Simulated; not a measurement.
# Pr2SO6, a composed functional: a self-consistent calculation at fixed positions

Program: an electronic-structure code (development build), plane waves with its own PAW datasets. The cell is a known structure type with other elements put in, at an estimated volume. It was generated, and needn't be a real material.

## Input

Lengths are in Å, energies in eV and positions fractional. Keys for the starting density, mixing and convergence are left out.

```yaml
crystal:
  lattice:
    - [0.0, 4.30411387, 0.0]
    - [4.19873633, 0.0, 0.0]
    - [2.09936766, 2.15205744, -6.80218602]
  atoms:
    - { symbol: Pr, position: [0.66854, 0.16854, 0.66292] }
    - { symbol: Pr, position: [0.33146, 0.83146, 0.33708] }
    - { symbol: S, position: [0.0, 0.5, 0.0] }
    - { symbol: O, position: [0.269, 0.3791, 0.8868] }
    - { symbol: O, position: [0.8442, 0.7341, 0.8868] }
    - { symbol: O, position: [0.731, 0.2659, 0.1132] }
    - { symbol: O, position: [0.1558, 0.6209, 0.1132] }
    - { symbol: O, position: [0.2421, 0.2421, 0.5158] }
    - { symbol: O, position: [0.7579, 0.7579, 0.4842] }
kpoints:
  mp_grid: { grid: [5, 5, 3], shift: [0.5, 0.5, 0.5] }
magnetization:
  spin_polarized: false
scf:
  occupations: { method: fermi_dirac }
  lower_state_search: standard
hamiltonian:
  pseudopotentials: { kind: paw }
  xc: { exchange: r2scan, correlation: pbe }
basis:
  ecutwfc: 500
```

## Result

- Free energy: -18218.6486 eV per cell, -2024.2943 eV per atom (its zero depends on the PAW datasets)
- Energy extrapolated to zero smearing: -18218.3548 eV per cell
- Valence electrons: 68
- k-points at the start of the run: 38
- Spin: not polarised

Electrons near each atom are the smooth valence density's integral over a sphere (radii in Å: Pr 1.40, S 1.32, O 0.95). The spheres may overlap, only waves up to 11 Å⁻¹ are summed, and the values aren't ionic charges.

| Atom | Electrons |
|---|---|
| Pr 1 | 10.38 |
| Pr 2 | 10.38 |
| S 3 | 11.69 |
| O 4 | 6.14 |
| O 5 | 6.14 |
| O 6 | 6.14 |
| O 7 | 6.14 |
| O 8 | 5.72 |
| O 9 | 5.72 |

Long-wave Fourier components of the smooth valence density, as its integral over the cell times exp(-iG·r), in electrons:

| h k l | d, Å | Re | Im |
|---|---|---|---|
| 0 0 1 | 6.802 | -0.46 | 0.00 |
| 1 0 0 | 4.104 | 0.81 | 0.00 |
| 1 0 1 | 4.104 | 0.81 | 0.00 |
| 0 1 1 | 4.012 | -3.78 | 0.00 |
| 0 1 0 | 4.012 | -3.78 | 0.00 |
| 0 0 2 | 3.401 | 9.29 | 0.00 |
| 1 0 2 | 3.122 | 14.9 | 0.00 |
| 1 0 -1 | 3.122 | 14.9 | 0.00 |
| 0 1 2 | 3.081 | -19.3 | 0.00 |
| 0 1 -1 | 3.081 | -19.3 | 0.00 |
| 1 1 1 | 3.006 | -6.04 | 0.00 |
| 1 -1 0 | 3.006 | -6.04 | 0.00 |
| 1 1 0 | 2.749 | -6.64 | 9.89 |
| 1 1 2 | 2.749 | -6.64 | -9.89 |

This state isn't known to be the ground state.
